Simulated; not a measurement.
# Ag2Cd4Ga2S8, PBE: a self-consistent calculation at fixed positions

Program: an electronic-structure code (development build), plane waves with its own PAW datasets. The cell is strained, with displaced atoms. It was generated, and needn't be a real material.

## Input

Lengths are in Å, energies in eV and positions fractional. Keys for the starting density, mixing and convergence are left out.

```yaml
crystal:
  lattice:
    - [8.117725, -0.202192, 0.055974]
    - [-0.17238, 6.764808, -0.03861]
    - [0.045397, -0.036729, 6.54726]
  atoms:
    - { symbol: Ag, position: [0.014927, 0.328016, 0.482085] }
    - { symbol: Ag, position: [0.494594, 0.623085, 0.020515] }
    - { symbol: Cd, position: [0.243092, 0.809962, 0.529559] }
    - { symbol: Cd, position: [0.276444, 0.181285, 0.982431] }
    - { symbol: Cd, position: [0.728572, 0.830962, 0.523033] }
    - { symbol: Cd, position: [0.756734, 0.202232, 0.010217] }
    - { symbol: Ga, position: [0.511992, 0.341362, 0.540977] }
    - { symbol: Ga, position: [0.043566, 0.716278, 0.021344] }
    - { symbol: S, position: [0.289535, 0.154742, 0.416489] }
    - { symbol: S, position: [0.230692, 0.824589, 0.918876] }
    - { symbol: S, position: [0.720127, 0.186853, 0.369219] }
    - { symbol: S, position: [0.789038, 0.883593, 0.872834] }
    - { symbol: S, position: [0.97259, 0.693376, 0.366907] }
    - { symbol: S, position: [0.529927, 0.396743, 0.859083] }
    - { symbol: S, position: [0.487061, 0.659491, 0.391229] }
    - { symbol: S, position: [0.015341, 0.393324, 0.929428] }
kpoints:
  mp_grid: { grid: [3, 3, 3], shift: [0.5, 0.0, 0.0] }
magnetization:
  spin_polarized: false
scf:
  occupations: { method: fermi_dirac }
  lower_state_search: "off"
hamiltonian:
  pseudopotentials: { kind: paw }
  xc: pbe
basis:
  ecutwfc: 420
```

## Result

- Free energy: -62984.1642 eV per cell, -3936.5103 eV per atom (its zero depends on the PAW datasets)
- Energy extrapolated to zero smearing: -62984.1640 eV per cell
- Valence electrons: 192
- k-points at the start of the run: 14
- Spin: not polarised

Electrons near each atom are the smooth valence density's integral over a sphere (radii in Å: Ag 1.40, Cd 1.40, Ga 1.40, S 1.32). The spheres may overlap, only waves up to 11 Å⁻¹ are summed, and the values aren't ionic charges.

| Atom | Electrons |
|---|---|
| Ag 1 | 17.93 |
| Ag 2 | 18.63 |
| Cd 3 | 18.84 |
| Cd 4 | 18.67 |
| Cd 5 | 18.93 |
| Cd 6 | 18.96 |
| Ga 7 | 12.41 |
| Ga 8 | 12.94 |
| S 9 | 5.37 |
| S 10 | 5.99 |
| S 11 | 5.43 |
| S 12 | 5.42 |
| S 13 | 5.41 |
| S 14 | 6.35 |
| S 15 | 5.50 |
| S 16 | 5.38 |

Long-wave Fourier components of the smooth valence density, as the integral over the cell of the density times exp(-iG·r), in electrons:

| h k l | d, Å | Re | Im |
|---|---|---|---|
| 1 0 0 | 8.109 | -4.70 | -3.51 |
| 0 1 0 | 6.758 | -2.57 | -0.87 |
| 0 0 1 | 6.546 | 1.06 | 2.99 |
| 1 -1 0 | 5.325 | 0.80 | 3.58 |
| 1 0 1 | 5.128 | -4.10 | -6.83 |
| 1 1 0 | 5.068 | 13.0 | -0.72 |
| 1 0 -1 | 5.061 | -9.57 | 1.61 |
| 0 1 -1 | 4.728 | -3.42 | -17.8 |
| 0 1 1 | 4.677 | -5.30 | -11.5 |
| 1 -1 1 | 4.166 | 8.43 | -2.44 |
| 1 -1 -1 | 4.096 | 0.13 | -13.1 |
| 2 0 0 | 4.055 | -12.2 | -6.73 |
| 1 1 1 | 4.008 | 11.9 | 4.52 |
| 1 1 -1 | 4.007 | 18.6 | 4.02 |

This state isn't known to be the ground state.
